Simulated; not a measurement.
# HfO6Cs2, r2SCAN: a self-consistent calculation at fixed positions

Program: an electronic-structure code (development build), plane waves with its own PAW datasets. The cell is a known structure type with other elements put in, at an estimated volume. It was generated, and needn't be a real material.

## Input

Lengths are in Å, energies in eV and positions fractional. Keys for the starting density, mixing and convergence are left out.

```yaml
crystal:
  lattice:
    - [5.960301, 0.0, 0.0]
    - [-2.980151, 5.161772, 0.0]
    - [0.0, 0.0, 4.678652]
  atoms:
    - { symbol: Hf, position: [0.0, 0.0, 0.0] }
    - { symbol: O, position: [0.167, 0.833, 0.206] }
    - { symbol: O, position: [0.167, 0.334, 0.206] }
    - { symbol: O, position: [0.666, 0.833, 0.206] }
    - { symbol: O, position: [0.833, 0.167, 0.794] }
    - { symbol: O, position: [0.334, 0.167, 0.794] }
    - { symbol: O, position: [0.833, 0.666, 0.794] }
    - { symbol: Cs, position: [0.3333, 0.6667, 0.691] }
    - { symbol: Cs, position: [0.6667, 0.3333, 0.309] }
kpoints:
  mp_grid: { grid: [4, 4, 4], shift: [0.0, 0.0, 0.0] }
magnetization:
  spin_polarized: false
scf:
  occupations: { method: methfessel_paxton, width: 0.0538 }
  lower_state_search: "off"
hamiltonian:
  pseudopotentials: { kind: paw }
  xc: r2scan
basis:
  ecutwfc: 500
```

## Result

- Free energy: -30506.6406 eV per cell, -3389.6267 eV per atom (its zero depends on the PAW datasets)
- Energy extrapolated to zero smearing: -30506.6407 eV per cell
- Valence electrons: 80
- k-points at the start of the run: 24
- Spin: not polarised

Electrons near each atom are the smooth valence density's integral over a sphere (radii in Å: Hf 1.40, O 0.95, Cs 1.40). The spheres may overlap, only waves up to 11 Å⁻¹ are summed, and the values aren't ionic charges.

| Atom | Electrons |
|---|---|
| Hf 1 | 25.13 |
| O 2 | 5.47 |
| O 3 | 5.47 |
| O 4 | 5.47 |
| O 5 | 5.47 |
| O 6 | 5.47 |
| O 7 | 5.47 |
| Cs 8 | 6.71 |
| Cs 9 | 6.71 |

Long-wave Fourier components of the smooth valence density, as its integral over the cell times exp(-iG·r), in electrons:

| h k l | d, Å | Re | Im |
|---|---|---|---|
| 1 -1 0 | 5.162 | 21.4 | 0.00 |
| 0 1 0 | 5.162 | 21.4 | 0.00 |
| 1 0 0 | 5.162 | 21.4 | 0.00 |
| 0 0 1 | 4.679 | 26.2 | 0.00 |
| 1 -1 1 | 3.467 | 23.4 | 0.00 |
| 1 -1 -1 | 3.467 | 19.7 | 0.00 |
| 0 1 1 | 3.467 | 23.4 | 0.00 |
| 0 1 -1 | 3.467 | 19.7 | 0.00 |
| 1 0 1 | 3.467 | 19.7 | 0.00 |
| 1 0 -1 | 3.467 | 23.4 | 0.00 |
| 1 -2 0 | 2.980 | 14.4 | 0.00 |
| 2 -1 0 | 2.980 | 14.4 | 0.00 |
| 1 1 0 | 2.980 | 14.4 | 0.00 |
| 2 -2 0 | 2.581 | 1.80 | 0.00 |

This state isn't known to be the ground state.
